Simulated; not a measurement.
# F8Ta2Au2, r2SCAN: a self-consistent calculation at fixed positions

Program: an electronic-structure code (development build), plane waves with its own PAW datasets. The cell is a known structure type with other elements put in, then strained and with its atoms displaced. It was generated, and needn't be a real material.

## Input

Lengths are in Å, energies in eV and positions fractional. Keys for the starting density, mixing and convergence are left out.

```yaml
crystal:
  lattice:
    - [0.017509, 5.229441, -0.043245]
    - [5.381532, 0.017509, 0.042445]
    - [2.660048, 2.663691, -4.974278]
  atoms:
    - { symbol: F, position: [0.848656, 0.320542, 0.691206] }
    - { symbol: F, position: [0.286174, 0.416629, 0.749368] }
    - { symbol: F, position: [0.470537, 0.960431, 0.736308] }
    - { symbol: F, position: [0.948626, 0.810302, 0.702234] }
    - { symbol: F, position: [0.626898, 0.533272, 0.236713] }
    - { symbol: F, position: [0.187359, 0.726881, 0.280518] }
    - { symbol: F, position: [0.073831, 0.160309, 0.246751] }
    - { symbol: F, position: [0.52796, 0.027598, 0.279229] }
    - { symbol: Ta, position: [0.245438, 0.229701, 0.494917] }
    - { symbol: Ta, position: [0.781175, 0.815812, 0.445962] }
    - { symbol: Au, position: [0.501387, 0.957637, 0.015937] }
    - { symbol: Au, position: [0.987108, 0.505848, 0.021203] }
kpoints:
  mp_grid: { grid: [4, 4, 4], shift: [0.5, 0.5, 0.5] }
magnetization:
  spin_polarized: false
scf:
  occupations: { method: fermi_dirac }
  lower_state_search: "off"
hamiltonian:
  pseudopotentials: { kind: paw }
  xc: r2scan
basis:
  ecutwfc: 500
```

## Result

- Free energy: -52679.3346 eV per cell, -4389.9446 eV per atom (its zero depends on the PAW datasets)
- Energy extrapolated to zero smearing: -52679.1837 eV per cell
- Valence electrons: 120
- k-points at the start of the run: 32
- Spin: not polarised

Electrons near each atom are the smooth valence density's integral over a sphere (radii in Å: F 0.96, Ta 1.40, Au 1.40). The spheres may overlap, only waves up to 11 Å⁻¹ are summed, and the values aren't ionic charges.

| Atom | Electrons |
|---|---|
| F 1 | 6.77 |
| F 2 | 6.78 |
| F 3 | 6.89 |
| F 4 | 6.82 |
| F 5 | 6.92 |
| F 6 | 7.06 |
| F 7 | 6.90 |
| F 8 | 6.91 |
| Ta 9 | 11.11 |
| Ta 10 | 11.34 |
| Au 11 | 19.28 |
| Au 12 | 18.57 |

Long-wave Fourier components of the smooth valence density, as its integral over the cell times exp(-iG·r), in electrons:

| h k l | d, Å | Re | Im |
|---|---|---|---|
| 0 0 1 | 4.973 | 6.13 | -7.51 |
| 0 1 0 | 4.764 | 7.17 | 3.54 |
| 0 1 1 | 4.702 | -1.41 | 2.19 |
| 1 0 1 | 4.660 | -3.58 | 3.78 |
| 1 0 0 | 4.597 | 1.69 | -1.96 |
| 1 1 1 | 3.763 | -21.8 | -10.2 |
| 1 -1 0 | 3.737 | -16.4 | 2.58 |
| 1 -1 1 | 3.021 | -33.8 | 0.38 |
| 1 1 2 | 3.002 | -38.0 | 0.12 |
| 1 1 0 | 3.000 | -35.3 | -2.39 |
| 1 -1 -1 | 2.955 | -28.9 | 3.58 |
| 0 1 -1 | 2.843 | -8.74 | 5.58 |
| 1 0 2 | 2.821 | 5.14 | -1.13 |
| 0 1 2 | 2.803 | -3.95 | 6.16 |

This state isn't known to be the ground state.
